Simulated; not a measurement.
# IrZr, PBE: a self-consistent calculation at fixed positions

Program: an electronic-structure code (development build), plane waves with its own PAW datasets. The cell is a known structure type with other elements put in, then strained and with its atoms displaced. It was generated, and needn't be a real material.

## Input

Lengths are in Å, energies in eV and positions fractional. Keys for the starting density, mixing and convergence are left out.

```yaml
crystal:
  lattice:
    - [3.226097, 0.08117, -0.082248]
    - [0.08117, 3.359635, -0.185216]
    - [-0.082248, -0.185216, 3.135696]
  atoms:
    - { symbol: Ir, position: [0.008404, 0.984518, 0.00692] }
    - { symbol: Zr, position: [0.502917, 0.490123, 0.516018] }
kpoints:
  mp_grid: { grid: [6, 5, 6], shift: [0.0, 0.5, 0.0] }
magnetization:
  spin_polarized: false
scf:
  occupations: { method: fermi_dirac, width: 0.1482 }
  lower_state_search: "off"
hamiltonian:
  pseudopotentials: { kind: paw }
  xc: pbe
basis:
  ecutwfc: 420
```

## Result

- Free energy: -16120.5648 eV per cell, -8060.2824 eV per atom (its zero depends on the PAW datasets)
- Energy extrapolated to zero smearing: -16120.5094 eV per cell
- Valence electrons: 29
- k-points at the start of the run: 92
- Spin: not polarised

Electrons near each atom are the smooth valence density's integral over a sphere (radii in Å: Ir 1.40, Zr 1.40). The spheres may overlap, only waves up to 11 Å⁻¹ are summed, and the values aren't ionic charges.

| Atom | Electrons |
|---|---|
| Ir 1 | 16.16 |
| Zr 2 | 10.31 |

Long-wave Fourier components of the smooth valence density, as its integral over the cell times exp(-iG·r), in electrons:

| h k l | d, Å | Re | Im |
|---|---|---|---|
| 0 1 0 | 3.340 | 4.28 | 0.66 |
| 1 0 0 | 3.220 | 4.23 | -0.45 |
| 0 0 1 | 3.118 | 4.20 | 0.18 |
| 0 1 -1 | 2.418 | 12.0 | 1.80 |
| 1 1 0 | 2.372 | 11.7 | 0.52 |
| 1 0 -1 | 2.295 | 11.2 | 0.26 |
| 1 -1 0 | 2.268 | 10.8 | -1.36 |
| 1 0 1 | 2.189 | 10.3 | -1.08 |
| 0 1 1 | 2.162 | 10.1 | 0.21 |
| 1 1 -1 | 2.002 | 2.48 | 0.04 |
| 1 -1 1 | 1.872 | 2.13 | -0.45 |
| 1 -1 -1 | 1.798 | 1.99 | -0.52 |
| 1 1 1 | 1.792 | 2.00 | 0.14 |
| 0 2 0 | 1.670 | 5.74 | 0.99 |

This state isn't known to be the ground state.
